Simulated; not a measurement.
# Mg2Ge2Rb, r2SCAN: a self-consistent calculation at fixed positions

Program: an electronic-structure code (development build), plane waves with its own PAW datasets. The cell is a known structure type with other elements put in, then strained and with its atoms displaced. It was generated, and needn't be a real material.

## Input

Lengths are in Å, energies in eV and positions fractional. Keys for the starting density, mixing and convergence are left out.

```yaml
crystal:
  lattice:
    - [0.003753, 4.75591, 0.013467]
    - [4.750229, 0.003753, 0.001308]
    - [2.375405, 2.363495, -5.768999]
  atoms:
    - { symbol: Mg, position: [0.755715, 0.274238, 0.490905] }
    - { symbol: Mg, position: [0.252763, 0.751465, 0.498779] }
    - { symbol: Ge, position: [0.397142, 0.371251, 0.226829] }
    - { symbol: Ge, position: [0.611515, 0.62178, 0.769348] }
    - { symbol: Rb, position: [0.984738, 0.985971, 0.021067] }
kpoints:
  mp_grid: { grid: [4, 4, 3], shift: [0.5, 0.5, 0.5] }
magnetization:
  spin_polarized: false
scf:
  occupations: { method: fermi_dirac, width: 0.0102 }
  lower_state_search: "off"
hamiltonian:
  pseudopotentials: { kind: paw }
  xc: r2scan
basis:
  ecutwfc: 500
```

## Result

- Free energy: -15737.5279 eV per cell, -3147.5056 eV per atom (its zero depends on the PAW datasets)
- Energy extrapolated to zero smearing: -15737.5277 eV per cell
- Valence electrons: 57
- k-points at the start of the run: 24
- Spin: not polarised

Electrons near each atom are the smooth valence density's integral over a sphere (radii in Å: Mg 1.40, Ge 1.40, Rb 1.40). The spheres may overlap, only waves up to 11 Å⁻¹ are summed, and the values aren't ionic charges.

| Atom | Electrons |
|---|---|
| Mg 1 | 8.84 |
| Mg 2 | 8.84 |
| Ge 3 | 12.89 |
| Ge 4 | 12.86 |
| Rb 5 | 7.53 |

Long-wave Fourier components of the smooth valence density, as its integral over the cell times exp(-iG·r), in electrons:

| h k l | d, Å | Re | Im |
|---|---|---|---|
| 0 0 1 | 5.776 | -7.29 | -1.46 |
| 1 0 0 | 4.407 | -12.0 | 1.06 |
| 0 1 0 | 4.394 | -11.6 | 0.26 |
| 0 1 1 | 4.393 | -11.7 | -0.93 |
| 1 0 1 | 4.389 | -10.5 | 0.04 |
| 1 1 1 | 3.364 | 10.6 | 1.49 |
| 1 -1 0 | 3.358 | 10.3 | -1.77 |
| 1 0 -1 | 3.001 | 13.7 | 0.56 |
| 0 1 -1 | 2.992 | 17.3 | 0.87 |
| 0 1 2 | 2.991 | 13.5 | -0.26 |
| 1 0 2 | 2.985 | 15.0 | -0.75 |
| 1 1 0 | 2.912 | 19.8 | -0.77 |
| 1 -1 -1 | 2.908 | 22.5 | 0.58 |
| 1 1 2 | 2.901 | 20.8 | -0.86 |

This state isn't known to be the ground state.
